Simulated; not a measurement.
# KNdO3, r2SCAN: a self-consistent calculation at fixed positions

Program: an electronic-structure code (development build), plane waves with its own PAW datasets. The cell is a known structure type with other elements put in, at an estimated volume. It was generated, and needn't be a real material.

## Input

Lengths are in Å, energies in eV and positions fractional. Keys for the starting density, mixing and convergence are left out.

```yaml
crystal:
  lattice:
    - [4.142023, 0.0, 0.0]
    - [0.0, 4.142023, 0.0]
    - [0.0, 0.0, 4.142023]
  atoms:
    - { symbol: K, position: [0.0, 0.0, 0.0] }
    - { symbol: Nd, position: [0.5, 0.5, 0.5] }
    - { symbol: O, position: [0.5, 0.5, 0.0] }
    - { symbol: O, position: [0.0, 0.5, 0.5] }
    - { symbol: O, position: [0.5, 0.0, 0.5] }
kpoints:
  mp_grid: { grid: [4, 4, 4], shift: [0.0, 0.0, 0.0] }
magnetization:
  spin_polarized: false
scf:
  occupations: { method: fermi_dirac, width: 0.0735 }
  lower_state_search: standard
hamiltonian:
  pseudopotentials: { kind: paw }
  xc: r2scan
basis:
  ecutwfc: 500
```

## Result

- Free energy: -10595.9213 eV per cell, -2119.1843 eV per atom (its zero depends on the PAW datasets)
- Energy extrapolated to zero smearing: -10595.8700 eV per cell
- Valence electrons: 41
- k-points at the start of the run: 10
- Spin: not polarised

Electrons near each atom are the smooth valence density's integral over a sphere (radii in Å: K 1.40, Nd 1.40, O 0.95). The spheres may overlap, only waves up to 11 Å⁻¹ are summed, and the values aren't ionic charges.

| Atom | Electrons |
|---|---|
| K 1 | 7.87 |
| Nd 2 | 12.34 |
| O 3 | 5.72 |
| O 4 | 5.72 |
| O 5 | 5.72 |

Long-wave Fourier components of the smooth valence density, as its integral over the cell times exp(-iG·r), in electrons:

| h k l | d, Å | Re | Im |
|---|---|---|---|
| 0 0 1 | 4.142 | -7.80 | 0.00 |
| 0 1 0 | 4.142 | -7.80 | 0.00 |
| 1 0 0 | 4.142 | -7.80 | 0.00 |
| 0 1 1 | 2.929 | 6.72 | 0.00 |
| 0 1 -1 | 2.929 | 6.72 | 0.00 |
| 1 0 1 | 2.929 | 6.72 | 0.00 |
| 1 0 -1 | 2.929 | 6.72 | 0.00 |
| 1 1 0 | 2.929 | 6.72 | 0.00 |
| 1 -1 0 | 2.929 | 6.72 | 0.00 |
| 1 1 1 | 2.391 | 10.6 | 0.00 |
| 1 1 -1 | 2.391 | 10.6 | 0.00 |
| 1 -1 1 | 2.391 | 10.6 | 0.00 |
| 1 -1 -1 | 2.391 | 10.6 | 0.00 |
| 0 0 2 | 2.071 | 16.0 | 0.00 |

This state isn't known to be the ground state.
